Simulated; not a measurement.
# Cl4Nb2S4, a composed functional: a self-consistent calculation at fixed positions

Program: an electronic-structure code (development build), plane waves with its own PAW datasets. The cell matches entry 1522781 of the Crystallography Open Database, at 1.002 times its volume per atom.

## Input

Lengths are in Å, energies in eV and positions fractional. Keys for the starting density, mixing and convergence are left out.

```yaml
crystal:
  lattice:
    - [6.282912, 0.0, 0.0]
    - [3.141456, -5.549839, 0.0]
    - [2.406982, 0.0, -6.250827]
  atoms:
    - { symbol: Cl, position: [0.4291, 0.5846, 0.2347] }
    - { symbol: Cl, position: [0.9863, 0.5846, 0.7653] }
    - { symbol: Cl, position: [0.5709, 0.4154, 0.7653] }
    - { symbol: Cl, position: [0.0137, 0.4154, 0.2347] }
    - { symbol: Nb, position: [0.1295, 0.741, 0.0] }
    - { symbol: Nb, position: [0.8705, 0.259, 0.0] }
    - { symbol: S, position: [0.8532, 0.0, 0.3242] }
    - { symbol: S, position: [0.1468, 0.0, 0.6758] }
    - { symbol: S, position: [0.6559, 0.0, 0.1477] }
    - { symbol: S, position: [0.3441, 0.0, 0.8523] }
kpoints:
  mp_grid: { grid: [4, 3, 3], shift: [0.5, 0.5, 0.0] }
magnetization:
  spin_polarized: false
scf:
  occupations: { method: fermi_dirac }
  lower_state_search: "off"
hamiltonian:
  pseudopotentials: { kind: paw }
  xc: { exchange: { rpbe: 0.53, pbe: 0.47 }, correlation: pbe }
basis:
  ecutwfc: 420
```

## Result

- Free energy: -17063.4736 eV per cell, -1706.3474 eV per atom (its zero depends on the PAW datasets)
- Energy extrapolated to zero smearing: -17063.4734 eV per cell
- Valence electrons: 78
- k-points at the start of the run: 18
- Spin: not polarised

Electrons near each atom are the smooth valence density's integral over a sphere (radii in Å: Cl 1.28, Nb 1.40, S 1.32). The spheres may overlap, only waves up to 11 Å⁻¹ are summed, and the values aren't ionic charges.

| Atom | Electrons |
|---|---|
| Cl 1 | 6.24 |
| Cl 2 | 6.24 |
| Cl 3 | 6.24 |
| Cl 4 | 6.24 |
| Nb 5 | 11.40 |
| Nb 6 | 11.40 |
| S 7 | 5.57 |
| S 8 | 5.57 |
| S 9 | 5.57 |
| S 10 | 5.57 |

Long-wave Fourier components of the smooth valence density, as its integral over the cell times exp(-iG·r), in electrons:

| h k l | d, Å | Re | Im |
|---|---|---|---|
| 0 0 1 | 6.251 | 25.5 | 0.00 |
| 0 1 0 | 5.550 | -2.33 | 0.00 |
| 1 0 0 | 5.184 | 15.3 | 0.00 |
| 1 1 0 | 5.184 | 15.3 | 0.00 |
| 1 0 1 | 4.812 | 14.7 | 0.00 |
| 1 1 1 | 4.812 | 14.7 | 0.00 |
| 0 1 1 | 4.150 | -1.21 | 0.00 |
| 0 1 -1 | 4.150 | -1.21 | 0.00 |
| 1 0 -1 | 3.483 | 2.61 | 0.00 |
| 1 1 -1 | 3.483 | 2.61 | 0.00 |
| 1 0 2 | 3.157 | 8.28 | 0.00 |
| 1 1 2 | 3.157 | 8.28 | 0.00 |
| 1 2 0 | 3.129 | -12.0 | 0.00 |
| 1 -1 0 | 3.129 | -12.0 | 0.00 |

This state isn't known to be the ground state.
